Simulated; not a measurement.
# Ru2Zn6, a composed functional: a self-consistent calculation at fixed positions

Program: an electronic-structure code (development build), plane waves with its own PAW datasets. The cell is strained, with displaced atoms. It was generated, and needn't be a real material.

## Input

Lengths are in Å, energies in eV and positions fractional. Keys for the starting density, mixing and convergence are left out.

```yaml
crystal:
  lattice:
    - [0.012532, 3.772161, 0.016073]
    - [3.830961, 0.012532, 0.012959]
    - [1.895011, 1.859188, -7.820529]
  atoms:
    - { symbol: Ru, position: [0.111116, 0.114372, 0.76763] }
    - { symbol: Ru, position: [0.877929, 0.895266, 0.234402] }
    - { symbol: Zn, position: [0.522342, 0.977448, 0.994024] }
    - { symbol: Zn, position: [0.990959, 0.52696, 0.997995] }
    - { symbol: Zn, position: [0.716138, 0.236736, 0.494399] }
    - { symbol: Zn, position: [0.244668, 0.746867, 0.504215] }
    - { symbol: Zn, position: [0.602462, 0.617328, 0.752078] }
    - { symbol: Zn, position: [0.373373, 0.347136, 0.26215] }
kpoints:
  mp_grid: { grid: [5, 5, 3], shift: [0.5, 0.5, 0.5] }
magnetization:
  spin_polarized: false
scf:
  occupations: { method: gaussian, width: 0.0366 }
  lower_state_search: "off"
hamiltonian:
  pseudopotentials: { kind: paw }
  xc: { exchange: r2scan, correlation: pbe }
basis:
  ecutwfc: 500
```

## Result

- Free energy: -31731.6817 eV per cell, -3966.4602 eV per atom (its zero depends on the PAW datasets)
- Energy extrapolated to zero smearing: -31731.6811 eV per cell
- Valence electrons: 104
- k-points at the start of the run: 38
- Spin: not polarised

Electrons near each atom are the smooth valence density's integral over a sphere (radii in Å: Ru 1.40, Zn 1.40). The spheres may overlap, only waves up to 11 Å⁻¹ are summed, and the values aren't ionic charges.

| Atom | Electrons |
|---|---|
| Ru 1 | 15.19 |
| Ru 2 | 15.13 |
| Zn 3 | 11.61 |
| Zn 4 | 11.61 |
| Zn 5 | 11.44 |
| Zn 6 | 11.45 |
| Zn 7 | 11.48 |
| Zn 8 | 11.47 |

Long-wave Fourier components of the smooth valence density, as the integral over the cell of the density times exp(-iG·r), in electrons:

| h k l | d, Å | Re | Im |
|---|---|---|---|
| 0 0 1 | 7.835 | 2.35 | 0.47 |
| 0 0 2 | 3.917 | -3.99 | 3.14 |
| 0 1 0 | 3.727 | 6.11 | 1.02 |
| 0 1 1 | 3.716 | 1.50 | 1.56 |
| 1 0 0 | 3.674 | 1.37 | 1.15 |
| 1 0 1 | 3.660 | 7.35 | 2.00 |
| 0 1 -1 | 3.099 | 2.20 | 4.79 |
| 0 1 2 | 3.079 | 1.23 | 4.00 |
| 1 0 -1 | 3.070 | 1.10 | 2.95 |
| 1 0 2 | 3.046 | -0.62 | 0.49 |
| 1 1 1 | 2.697 | 1.74 | -0.09 |
| 1 -1 0 | 2.679 | 1.77 | -0.15 |
| 0 0 3 | 2.612 | -3.75 | 0.87 |
| 1 1 0 | 2.558 | 2.14 | 3.52 |

This state isn't known to be the ground state.
